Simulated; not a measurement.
# Gd3Pd3In3, a composed functional: a self-consistent calculation at fixed positions

Program: an electronic-structure code (development build), plane waves with its own PAW datasets. The cell is a known structure type with other elements put in, at an estimated volume. It was generated, and needn't be a real material.

## Input

Lengths are in Å, energies in eV and positions fractional. Keys for the starting density, mixing and convergence are left out.

```yaml
crystal:
  lattice:
    - [3.818253, 6.613406, 0.0]
    - [-3.818253, 6.613406, 0.0]
    - [0.0, 0.0, 3.946223]
  atoms:
    - { symbol: Gd, position: [0.59365, 0.40635, 0.0] }
    - { symbol: Gd, position: [0.40635, 0.0, 0.0] }
    - { symbol: Gd, position: [0.0, 0.59365, 0.0] }
    - { symbol: Pd, position: [0.0, 0.0, 0.0] }
    - { symbol: In, position: [0.2589, 0.7411, 0.5] }
    - { symbol: In, position: [0.7411, 0.0, 0.5] }
    - { symbol: In, position: [0.0, 0.2589, 0.5] }
    - { symbol: Pd, position: [0.3333, 0.3334, 0.5] }
    - { symbol: Pd, position: [0.6667, 0.6666, 0.5] }
kpoints:
  mp_grid: { grid: [3, 3, 5], shift: [0.0, 0.0, 0.0] }
magnetization:
  spin_polarized: false
scf:
  occupations: { method: fermi_dirac }
  lower_state_search: "off"
hamiltonian:
  pseudopotentials: { kind: paw }
  xc: { exchange: { rpbe: 0.65, slater: 0.35 }, correlation: pbesol }
basis:
  ecutwfc: 420
```

## Result

- Free energy: -65150.9061 eV per cell, -7238.9896 eV per atom (its zero depends on the PAW datasets)
- Energy extrapolated to zero smearing: -65149.6135 eV per cell
- Valence electrons: 147
- k-points at the start of the run: 12
- Spin: not polarised

Electrons near each atom are the smooth valence density's integral over a sphere (radii in Å: Gd 1.40, Pd 1.40, In 1.40). The spheres may overlap, only waves up to 11 Å⁻¹ are summed, and the values aren't ionic charges.

| Atom | Electrons |
|---|---|
| Gd 1 | 15.86 |
| Gd 2 | 15.86 |
| Gd 3 | 15.86 |
| Pd 4 | 17.38 |
| In 5 | 11.58 |
| In 6 | 11.58 |
| In 7 | 11.58 |
| Pd 8 | 17.33 |
| Pd 9 | 17.33 |

Long-wave Fourier components of the smooth valence density, as its integral over the cell times exp(-iG·r), in electrons:

| h k l | d, Å | Re | Im |
|---|---|---|---|
| 0 1 0 | 6.613 | -0.32 | 0.00 |
| 1 1 0 | 6.613 | -0.30 | 0.00 |
| 1 0 0 | 6.613 | -0.30 | 0.00 |
| 0 0 1 | 3.946 | -3.37 | 0.00 |
| 1 2 0 | 3.818 | 14.9 | -6.34 |
| 1 -1 0 | 3.818 | 14.9 | -6.34 |
| 2 1 0 | 3.818 | 14.9 | 6.34 |
| 0 1 1 | 3.389 | 10.5 | 0.00 |
| 0 1 -1 | 3.389 | 10.5 | 0.00 |
| 1 1 1 | 3.389 | 10.4 | 0.00 |
| 1 1 -1 | 3.389 | 10.4 | 0.00 |
| 1 0 1 | 3.389 | 10.4 | 0.00 |
| 1 0 -1 | 3.389 | 10.4 | 0.00 |
| 0 2 0 | 3.307 | 12.0 | 0.00 |

This state isn't known to be the ground state.
